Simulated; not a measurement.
# PV2, PBE: a self-consistent calculation at fixed positions

Program: an electronic-structure code (development build), plane waves with its own PAW datasets. The cell is a known structure type with other elements put in, at an estimated volume. It was generated, and needn't be a real material.

## Input

Lengths are in Å, energies in eV and positions fractional. Keys for the starting density, mixing and convergence are left out.

```yaml
crystal:
  lattice:
    - [3.194206, 0.0, 0.0]
    - [-1.597103, 2.766265, 0.0]
    - [-1.597103, 0.922088, 4.828644]
  atoms:
    - { symbol: P, position: [0.0, 0.0, 0.0] }
    - { symbol: V, position: [0.25, 0.75, 0.75] }
    - { symbol: V, position: [0.75, 0.25, 0.25] }
kpoints:
  mp_grid: { grid: [7, 7, 4], shift: [0.5, 0.5, 0.5] }
magnetization:
  spin_polarized: false
scf:
  occupations: { method: methfessel_paxton, width: 0.0122 }
  lower_state_search: "off"
hamiltonian:
  pseudopotentials: { kind: paw }
  xc: pbe
basis:
  ecutwfc: 420
```

## Result

- Free energy: -6580.6843 eV per cell, -2193.5614 eV per atom (its zero depends on the PAW datasets)
- Energy extrapolated to zero smearing: -6580.6842 eV per cell
- Valence electrons: 31
- k-points at the start of the run: 56
- Spin: not polarised

Electrons near each atom are the smooth valence density's integral over a sphere (radii in Å: P 1.39, V 1.40). The spheres may overlap, only waves up to 11 Å⁻¹ are summed, and the values aren't ionic charges.

| Atom | Electrons |
|---|---|
| P 1 | 5.84 |
| V 2 | 12.61 |
| V 3 | 12.61 |

Long-wave Fourier components of the smooth valence density, as its integral over the cell times exp(-iG·r), in electrons:

| h k l | d, Å | Re | Im |
|---|---|---|---|
| 0 0 1 | 4.829 | 3.42 | 0.00 |
| 1 -1 -1 | 2.717 | 1.40 | 0.00 |
| 0 1 0 | 2.717 | 1.40 | 0.00 |
| 1 0 0 | 2.717 | 1.40 | 0.00 |
| 0 1 1 | 2.584 | -13.5 | 0.00 |
| 1 0 -1 | 2.584 | -13.5 | 0.00 |
| 1 -1 0 | 2.584 | -13.5 | 0.00 |
| 0 0 2 | 2.414 | -12.9 | 0.00 |
| 0 1 -1 | 2.198 | 13.3 | 0.00 |
| 1 0 1 | 2.198 | 13.3 | 0.00 |
| 1 -1 -2 | 2.198 | 13.3 | 0.00 |
| 0 1 2 | 2.001 | 0.21 | 0.00 |
| 1 0 -2 | 2.001 | 0.21 | 0.00 |
| 1 -1 1 | 2.001 | 0.21 | 0.00 |

This state isn't known to be the ground state.
